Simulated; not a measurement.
# C2PtRb2, Hartree-Fock: a self-consistent calculation at fixed positions

Program: an electronic-structure code (development build), plane waves with its own PAW datasets. The cell is strained, with displaced atoms. It was generated, and needn't be a real material.

## Input

Lengths are in Å, energies in eV and positions fractional. Keys for the starting density, mixing and convergence are left out.

```yaml
crystal:
  lattice:
    - [5.320939, -0.038152, 0.094659]
    - [-2.69351, 4.645268, -0.126608]
    - [0.092115, -0.089082, 5.354241]
  atoms:
    - { symbol: C, position: [0.037523, 0.004295, 0.380967] }
    - { symbol: C, position: [0.971383, 0.99226, 0.614028] }
    - { symbol: Pt, position: [0.002767, 0.998479, 0.013663] }
    - { symbol: Rb, position: [0.323494, 0.68691, 0.287861] }
    - { symbol: Rb, position: [0.648699, 0.326606, 0.726145] }
kpoints:
  mp_grid: { grid: [3, 3, 2], shift: [0, 0, 0] }
magnetization:
  spin_polarized: false
scf:
  occupations: { method: fermi_dirac }
hamiltonian:
  pseudopotentials: { kind: paw }
  xc: hf
basis:
  ecutwfc: 420
```

## Result

The hybrid ran on the mesh above. Its free energy and density were then corrected to a 4×4×4 mesh, by adding the change that a PBE run showed between the two meshes.

- Free energy: -19337.4338 eV per cell, -3867.4868 eV per atom (its zero depends on the PAW datasets)
- Valence electrons: 44
- k-points at the start of the run: 10
- Spin: not polarised

Electrons near each atom are the smooth valence density's integral over a sphere (radii in Å: C 1.06, Pt 1.40, Rb 1.40). The spheres may overlap, only waves up to 11 Å⁻¹ are summed, and the values aren't ionic charges.

| Atom | Electrons |
|---|---|
| C 1 | 4.30 |
| C 2 | 4.20 |
| Pt 3 | 17.29 |
| Rb 4 | 7.48 |
| Rb 5 | 7.47 |

Long-wave Fourier components of the smooth valence density, as its integral over the cell times exp(-iG·r), in electrons:

| h k l | d, Å | Re | Im |
|---|---|---|---|
| 0 0 1 | 5.349 | 7.63 | -1.29 |
| 1 -1 0 | 4.637 | 14.4 | -1.53 |
| 0 1 0 | 4.624 | 15.9 | 0.43 |
| 1 0 0 | 4.584 | 14.6 | -0.99 |
| 1 -1 1 | 3.588 | 17.3 | -0.54 |
| 0 1 -1 | 3.558 | 0.41 | 1.20 |
| 1 0 1 | 3.504 | 0.36 | -1.55 |
| 1 0 -1 | 3.458 | 18.3 | 2.17 |
| 0 1 1 | 3.442 | 17.6 | -1.86 |
| 1 -1 -1 | 3.425 | 2.04 | -0.30 |
| 1 -2 0 | 2.683 | 20.5 | 0.64 |
| 0 0 2 | 2.675 | 3.77 | -1.15 |
| 2 -1 0 | 2.659 | 20.0 | 0.82 |
| 1 1 0 | 2.652 | 20.2 | 0.17 |

This state isn't known to be the ground state.
